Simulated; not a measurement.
# CuTiS2, PBE +U: a self-consistent calculation at fixed positions

Program: an electronic-structure code (development build), plane waves with its own PAW datasets. The cell is a known structure type with other elements put in, at an estimated volume. It was generated, and needn't be a real material.

## Input

Lengths are in Å, energies in eV and positions fractional. Keys for the starting density, mixing and convergence are left out.

```yaml
crystal:
  lattice:
    - [0.0, -1.77908832, 2.94251963]
    - [0.88416197, -3.32292997, 0.0]
    - [6.68632758, 0.0, 0.0]
  atoms:
    - { symbol: Cu, position: [0.0, 0.0, 0.0] }
    - { symbol: Ti, position: [0.5, 0.0, 0.5] }
    - { symbol: S, position: [0.264, 0.472, 0.792] }
    - { symbol: S, position: [0.736, 0.528, 0.208] }
kpoints:
  mp_grid: { grid: [6, 6, 3], shift: [0.0, 0.5, 0.0] }
magnetization:
  spin_polarized: true
scf:
  occupations: { method: fermi_dirac, width: 0.1367 }
hamiltonian:
  pseudopotentials: { kind: paw }
  xc: pbe
  hubbard:
    projectors: all-electron-ortho-atomic
    sites:
      - { species: Cu, l: d, u_eff: 3.7 }
      - { species: Ti, l: d, u_eff: 1.27 }
      - { species: S, l: p, u_eff: 0.0 }
    v: [{ species: [Cu, S], l: [d, p], v: 1.27, r_cut: 2.866 }]
basis:
  ecutwfc: 420
```

## Result

- Free energy: -10929.6255 eV per cell, -2732.4064 eV per atom (its zero depends on the PAW datasets)
- Energy extrapolated to zero smearing: -10929.5718 eV per cell
- Valence electrons: 43
- k-points at the start of the run: 33
- Spin: collinear
- Total spin moment of the cell: about 1.1 μB

Electrons near each atom are the smooth valence density's integral over a sphere (radii in Å: Cu 1.40, Ti 1.40, S 1.32). The spheres may overlap, only waves up to 11 Å⁻¹ are summed, and the values aren't ionic charges. The spin moments are the program's own, from other spheres that don't overlap.

| Atom | Electrons | Spin moment, μB |
|---|---|---|
| Cu 1 | 18.76 | -0.06 |
| Ti 2 | 10.57 | 1.04 |
| S 3 | 5.43 | -0.09 |
| S 4 | 5.43 | -0.09 |

Long-wave Fourier components of the smooth valence density, as its integral over the cell times exp(-iG·r), in electrons:

| h k l | d, Å | Re | Im |
|---|---|---|---|
| 0 0 1 | 6.385 | 9.95 | 0.00 |
| 0 0 2 | 3.192 | 17.4 | 0.00 |
| 1 1 0 | 2.942 | 6.91 | 0.00 |
| 0 1 1 | 2.942 | 6.91 | 0.00 |
| 1 0 0 | 2.942 | 6.91 | 0.00 |
| 0 1 0 | 2.844 | 16.5 | 0.00 |
| 1 0 -1 | 2.844 | 16.5 | 0.00 |
| 1 1 1 | 2.844 | 16.5 | 0.00 |
| 1 1 -1 | 2.529 | 23.1 | 0.00 |
| 0 1 2 | 2.529 | 23.1 | 0.00 |
| 1 0 1 | 2.529 | 23.1 | 0.00 |
| 0 1 -1 | 2.351 | 5.77 | 0.00 |
| 1 0 -2 | 2.351 | 5.77 | 0.00 |
| 1 1 2 | 2.351 | 5.77 | 0.00 |

This state isn't known to be the ground state.
